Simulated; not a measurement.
# N4S4Sr2C4, r2SCAN: a self-consistent calculation at fixed positions

Program: an electronic-structure code (development build), plane waves with its own PAW datasets. The cell is a known structure type with other elements put in, at an estimated volume, with no exact symmetry. It was generated, and needn't be a real material.

## Input

Lengths are in Å, energies in eV and positions fractional. Keys for the starting density, mixing and convergence are left out.

```yaml
crystal:
  lattice:
    - [4.94972931, 3.32501647, -0.01496847]
    - [4.94003436, -3.31060332, -0.00987905]
    - [0.20583024, 0.00656122, -8.16403708]
  atoms:
    - { symbol: "N", position: [0.71508, 0.159183, 0.448456] }
    - { symbol: "N", position: [0.83455, 0.28396, 0.044229] }
    - { symbol: "N", position: [0.264084, 0.834403, 0.54894] }
    - { symbol: "N", position: [0.148741, 0.738522, 0.940797] }
    - { symbol: S, position: [0.24993, 0.350409, 0.327677] }
    - { symbol: S, position: [0.660974, 0.746818, 0.175779] }
    - { symbol: S, position: [0.765026, 0.640085, 0.67533] }
    - { symbol: S, position: [0.346027, 0.245084, 0.82255] }
    - { symbol: Sr, position: [0.106343, 0.88882, 0.254433] }
    - { symbol: Sr, position: [0.909043, 0.088701, 0.759612] }
    - { symbol: C, position: [0.511031, 0.235576, 0.398092] }
    - { symbol: C, position: [0.752297, 0.479559, 0.098332] }
    - { symbol: C, position: [0.490631, 0.757017, 0.608356] }
    - { symbol: C, position: [0.238776, 0.519482, 0.893067] }
kpoints:
  mp_grid: { grid: [3, 3, 3], shift: [0.5, 0.5, 0.0] }
magnetization:
  spin_polarized: false
scf:
  occupations: { method: fermi_dirac }
  lower_state_search: "off"
hamiltonian:
  pseudopotentials: { kind: paw }
  xc: r2scan
basis:
  ecutwfc: 500
```

## Result

- Free energy: -13285.7014 eV per cell, -948.9787 eV per atom (its zero depends on the PAW datasets)
- Energy extrapolated to zero smearing: -13285.7014 eV per cell
- Valence electrons: 80
- k-points at the start of the run: 14
- Spin: not polarised

Electrons near each atom are the smooth valence density's integral over a sphere (radii in Å: N 1.02, S 1.32, Sr 1.40, C 1.06). The spheres may overlap, only waves up to 11 Å⁻¹ are summed, and the values aren't ionic charges.

| Atom | Electrons |
|---|---|
| N 1 | 5.27 |
| N 2 | 5.37 |
| N 3 | 4.98 |
| N 4 | 5.15 |
| S 5 | 5.83 |
| S 6 | 5.73 |
| S 7 | 5.68 |
| S 8 | 5.68 |
| Sr 9 | 7.97 |
| Sr 10 | 8.00 |
| C 11 | 4.84 |
| C 12 | 4.89 |
| C 13 | 4.26 |
| C 14 | 4.49 |

Long-wave Fourier components of the smooth valence density, as the integral over the cell of the density times exp(-iG·r), in electrons:

| h k l | d, Å | Re | Im |
|---|---|---|---|
| 0 0 1 | 8.164 | 0.12 | 0.66 |
| 1 0 0 | 5.517 | 4.72 | -0.27 |
| 0 1 0 | 5.502 | 3.70 | 0.84 |
| 1 1 0 | 4.943 | 13.2 | 0.89 |
| 1 0 1 | 4.607 | 8.41 | 2.19 |
| 0 1 1 | 4.593 | -7.48 | 0.18 |
| 1 0 -1 | 4.536 | 8.72 | -0.09 |
| 0 1 -1 | 4.533 | -8.20 | -0.67 |
| 1 1 1 | 4.281 | 0.76 | -0.70 |
| 1 1 -1 | 4.177 | 0.22 | -1.31 |
| 0 0 2 | 4.082 | -4.98 | 1.91 |
| 1 -1 0 | 3.318 | -1.64 | -2.11 |
| 1 0 2 | 3.308 | 7.26 | 1.87 |
| 0 1 2 | 3.301 | 7.19 | 0.27 |

This state isn't known to be the ground state.
